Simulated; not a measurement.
# W2Mg2, a composed functional: a self-consistent calculation at fixed positions

Program: an electronic-structure code (development build), plane waves with its own PAW datasets. The cell is disordered. It was generated, and needn't be a real material.

## Input

Lengths are in Å, energies in eV and positions fractional. Keys for the starting density, mixing and convergence are left out.

```yaml
crystal:
  lattice:
    - [5.029547, 0.780438, -0.082315]
    - [1.102414, 5.313039, -0.395383]
    - [-0.097851, 0.018902, 5.418799]
  atoms:
    - { symbol: W, position: [0.939462, 0.735319, 0.885723] }
    - { symbol: W, position: [0.09608, 0.177547, 0.359566] }
    - { symbol: Mg, position: [0.501984, 0.597152, 0.236355] }
    - { symbol: Mg, position: [0.554187, 0.311322, 0.720311] }
kpoints:
  mp_grid: { grid: [4, 4, 4], shift: [0.5, 0.0, 0.5] }
magnetization:
  spin_polarized: false
scf:
  occupations: { method: fermi_dirac }
  lower_state_search: "off"
hamiltonian:
  pseudopotentials: { kind: paw }
  xc: { exchange: { rpw86: 0.82, pbe: 0.18 }, correlation: pbesol }
basis:
  ecutwfc: 420
```

## Result

- Free energy: -24775.5334 eV per cell, -6193.8833 eV per atom (its zero depends on the PAW datasets)
- Energy extrapolated to zero smearing: -24775.3594 eV per cell
- Valence electrons: 48
- k-points at the start of the run: 32
- Spin: not polarised

Electrons near each atom are the smooth valence density's integral over a sphere (radii in Å: W 1.40, Mg 1.40). The spheres may overlap, only waves up to 11 Å⁻¹ are summed, and the values aren't ionic charges.

| Atom | Electrons |
|---|---|
| W 1 | 11.77 |
| W 2 | 11.79 |
| Mg 3 | 8.77 |
| Mg 4 | 8.76 |

Long-wave Fourier components of the smooth valence density, as its integral over the cell times exp(-iG·r), in electrons:

| h k l | d, Å | Re | Im |
|---|---|---|---|
| 0 0 1 | 5.405 | 0.47 | -1.42 |
| 0 1 0 | 5.083 | -6.42 | -1.96 |
| 1 0 0 | 4.766 | 2.23 | 0.82 |
| 1 1 0 | 4.309 | 6.04 | 0.35 |
| 0 1 -1 | 3.830 | -2.52 | 14.0 |
| 1 0 -1 | 3.590 | 10.4 | 4.69 |
| 0 1 1 | 3.588 | -3.32 | 13.1 |
| 1 0 1 | 3.560 | -5.96 | 5.24 |
| 1 1 -1 | 3.478 | 18.7 | 12.1 |
| 1 1 1 | 3.271 | -22.6 | 6.18 |
| 1 -1 0 | 2.994 | 14.3 | -6.39 |
| 0 0 2 | 2.703 | -13.3 | 8.96 |
| 1 2 0 | 2.663 | -10.4 | -4.87 |
| 1 -1 1 | 2.656 | 14.8 | -13.0 |

This state isn't known to be the ground state.
